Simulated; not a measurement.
# NAuCa3, HSE06: a self-consistent calculation at fixed positions

Program: an electronic-structure code (development build), plane waves with its own PAW datasets. The cell is strained, with displaced atoms. It was generated, and needn't be a real material.

## Input

Lengths are in Å, energies in eV and positions fractional. Keys for the starting density, mixing and convergence are left out.

```yaml
crystal:
  lattice:
    - [4.69465, -0.047707, 0.101661]
    - [-0.047707, 4.805963, 0.117041]
    - [0.101661, 0.117041, 4.87724]
  atoms:
    - { symbol: "N", position: [0.529414, 0.50848, 0.5477] }
    - { symbol: Au, position: [0.008353, 0.025379, 0.967747] }
    - { symbol: Ca, position: [0.987369, 0.488827, 0.488527] }
    - { symbol: Ca, position: [0.497324, 0.973955, 0.504419] }
    - { symbol: Ca, position: [0.532776, 0.488274, 0.971231] }
kpoints:
  mp_grid: { grid: [2, 2, 2], shift: [0, 0, 0] }
magnetization:
  spin_polarized: false
scf:
  occupations: { method: fermi_dirac }
hamiltonian:
  pseudopotentials: { kind: paw }
  xc: hse06
basis:
  ecutwfc: 420
```

## Result

The hybrid ran on the mesh above. Its free energy and density were then corrected to a 4×4×4 mesh, by adding the change that a PBE run showed between the two meshes.

- Free energy: -18991.9717 eV per cell, -3798.3943 eV per atom (its zero depends on the PAW datasets)
- Valence electrons: 54
- k-points at the start of the run: 8
- Spin: not polarised

Electrons near each atom are the smooth valence density's integral over a sphere (radii in Å: N 1.02, Au 1.40, Ca 1.40). The spheres may overlap, only waves up to 11 Å⁻¹ are summed, and the values aren't ionic charges.

| Atom | Electrons |
|---|---|
| N 1 | 4.90 |
| Au 2 | 17.81 |
| Ca 3 | 8.63 |
| Ca 4 | 8.56 |
| Ca 5 | 8.70 |

Long-wave Fourier components of the smooth valence density, as the integral over the cell of the density times exp(-iG·r), in electrons:

| h k l | d, Å | Re | Im |
|---|---|---|---|
| 0 0 1 | 4.870 | 3.26 | 5.63 |
| 0 1 0 | 4.801 | 3.22 | -2.11 |
| 1 0 0 | 4.691 | 3.62 | 2.05 |
| 0 1 1 | 3.506 | 11.0 | -2.42 |
| 1 0 1 | 3.454 | 10.3 | -0.78 |
| 1 -1 0 | 3.392 | 10.5 | 0.02 |
| 0 1 -1 | 3.338 | 9.88 | -4.12 |
| 1 1 0 | 3.319 | 10.4 | -6.43 |
| 1 0 -1 | 3.308 | 10.6 | -0.26 |
| 1 1 1 | 2.829 | 24.0 | 3.89 |
| 1 -1 -1 | 2.788 | 22.8 | -4.89 |
| 1 -1 1 | 2.779 | 22.9 | 3.71 |
| 1 1 -1 | 2.664 | 21.2 | -4.52 |
| 0 0 2 | 2.435 | 24.5 | 4.04 |

This state isn't known to be the ground state.
